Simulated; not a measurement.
# Co3B2Ce, a composed functional: a self-consistent calculation at fixed positions

Program: an electronic-structure code (development build), plane waves with its own PAW datasets. The cell is strained, with displaced atoms. It was generated, and needn't be a real material.

## Input

Lengths are in Å, energies in eV and positions fractional. Keys for the starting density, mixing and convergence are left out.

```yaml
crystal:
  lattice:
    - [5.06388203, -0.00416283, -0.00335812]
    - [-2.53554613, 4.39313393, -0.0019249]
    - [-0.0020158, -0.00249805, 3.04139033]
  atoms:
    - { symbol: Co, position: [0.49322884, 0.99417968, 0.49942221] }
    - { symbol: Co, position: [0.50316305, 0.50472158, 0.4941754] }
    - { symbol: Co, position: [0.01226903, 0.5174008, 0.49832676] }
    - { symbol: B, position: [0.32306991, 0.65594609, 0.00446957] }
    - { symbol: B, position: [0.65326447, 0.32938889, 0.0033631] }
    - { symbol: Ce, position: [0.99981729, 0.00239851, 0.99970946] }
kpoints:
  mp_grid: { grid: [3, 3, 4], shift: [0, 0, 0] }
magnetization:
  spin_polarized: false
scf:
  occupations: { method: gaussian, width: 0.0111 }
hamiltonian:
  pseudopotentials: { kind: paw }
  xc: { preset: r2scan0, exx: 0.154 }
basis:
  ecutwfc: 500
```

## Result

The hybrid ran on the mesh above. Its free energy and density were then corrected to a 4×4×6 mesh, by adding the change that an r2SCAN run showed between the two meshes.

- Free energy: -22291.8287 eV per cell, -3715.3048 eV per atom (its zero depends on the PAW datasets)
- Valence electrons: 69
- k-points at the start of the run: 19
- Spin: not polarised

Electrons near each atom are the smooth valence density's integral over a sphere (radii in Å: Co 1.39, B 1.15, Ce 1.40). The spheres may overlap, only waves up to 11 Å⁻¹ are summed, and the values aren't ionic charges.

| Atom | Electrons |
|---|---|
| Co 1 | 17.35 |
| Co 2 | 17.40 |
| Co 3 | 17.37 |
| B 4 | 2.97 |
| B 5 | 2.87 |
| Ce 6 | 9.34 |

Long-wave Fourier components of the smooth valence density, as its integral over the cell times exp(-iG·r), in electrons:

| h k l | d, Å | Re | Im |
|---|---|---|---|
| 0 1 0 | 4.391 | -9.38 | 2.38 |
| 1 -1 0 | 4.390 | -9.27 | -0.36 |
| 1 0 0 | 4.384 | -9.45 | -1.63 |
| 0 0 1 | 3.041 | -30.9 | -0.72 |
| 1 -2 0 | 2.536 | -6.63 | 1.57 |
| 1 1 0 | 2.533 | -6.33 | 0.89 |
| 2 -1 0 | 2.532 | -6.56 | 1.47 |
| 0 1 -1 | 2.502 | 13.3 | -2.62 |
| 1 0 -1 | 2.501 | 13.4 | 0.69 |
| 1 -1 -1 | 2.500 | 13.5 | 0.58 |
| 1 -1 1 | 2.500 | 13.5 | 0.13 |
| 0 1 1 | 2.498 | 13.3 | -1.55 |
| 1 0 1 | 2.497 | 13.4 | 1.44 |
| 0 2 0 | 2.196 | 32.0 | -2.23 |

This state isn't known to be the ground state.
